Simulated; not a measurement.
# I2Sr4N2, PBE: a self-consistent calculation at fixed positions

Program: an electronic-structure code (development build), plane waves with its own PAW datasets. The cell is strained, with displaced atoms. It was generated, and needn't be a real material.

## Input

Lengths are in Å, energies in eV and positions fractional. Keys for the starting density, mixing and convergence are left out.

```yaml
crystal:
  lattice:
    - [6.093868, 3.47825, -0.050564]
    - [-2.014291, 3.448808, -0.056352]
    - [-0.002946, -2.425765, 7.682201]
  atoms:
    - { symbol: I, position: [0.00891, 0.026674, 0.006269] }
    - { symbol: I, position: [0.502169, 0.475013, 0.988161] }
    - { symbol: Sr, position: [0.123068, 0.347038, 0.680512] }
    - { symbol: Sr, position: [0.59605, 0.825158, 0.665223] }
    - { symbol: Sr, position: [0.381814, 0.162435, 0.324995] }
    - { symbol: Sr, position: [0.890747, 0.667737, 0.330764] }
    - { symbol: "N", position: [0.256562, 0.73772, 0.500751] }
    - { symbol: "N", position: [0.742183, 0.236502, 0.488763] }
kpoints:
  mp_grid: { grid: [3, 5, 3], shift: [0.0, 0.0, 0.5] }
magnetization:
  spin_polarized: false
scf:
  occupations: { method: fermi_dirac }
  lower_state_search: "off"
hamiltonian:
  pseudopotentials: { kind: paw }
  xc: pbe
basis:
  ecutwfc: 420
```

## Result

- Free energy: -29979.2141 eV per cell, -3747.4018 eV per atom (its zero depends on the PAW datasets)
- Energy extrapolated to zero smearing: -29979.2140 eV per cell
- Valence electrons: 84
- k-points at the start of the run: 23
- Spin: not polarised

Electrons near each atom are the smooth valence density's integral over a sphere (radii in Å: I 1.40, Sr 1.40, N 1.02). The spheres may overlap, only waves up to 11 Å⁻¹ are summed, and the values aren't ionic charges.

| Atom | Electrons |
|---|---|
| I 1 | 15.20 |
| I 2 | 15.20 |
| Sr 3 | 8.09 |
| Sr 4 | 8.13 |
| Sr 5 | 8.12 |
| Sr 6 | 8.11 |
| N 7 | 4.67 |
| N 8 | 4.62 |

Long-wave Fourier components of the smooth valence density, as its integral over the cell times exp(-iG·r), in electrons:

| h k l | d, Å | Re | Im |
|---|---|---|---|
| 0 0 1 | 7.643 | 5.04 | 0.23 |
| 1 0 0 | 6.920 | -1.07 | -2.06 |
| 1 0 -1 | 5.612 | -0.02 | 1.69 |
| 1 0 1 | 4.753 | 1.92 | -2.66 |
| 0 1 -1 | 3.890 | 0.48 | -2.46 |
| 0 1 0 | 3.836 | -0.51 | -3.40 |
| 0 0 2 | 3.821 | 19.4 | 1.52 |
| 1 0 -2 | 3.607 | 0.37 | 2.15 |
| 2 0 0 | 3.460 | 18.2 | -1.41 |
| 1 -1 0 | 3.437 | 17.9 | 0.02 |
| 1 1 -1 | 3.432 | 17.7 | -1.74 |
| 2 0 -1 | 3.368 | 10.0 | -2.73 |
| 1 -1 1 | 3.351 | 9.97 | -0.89 |
| 1 1 0 | 3.279 | 9.70 | -0.36 |

This state isn't known to be the ground state.
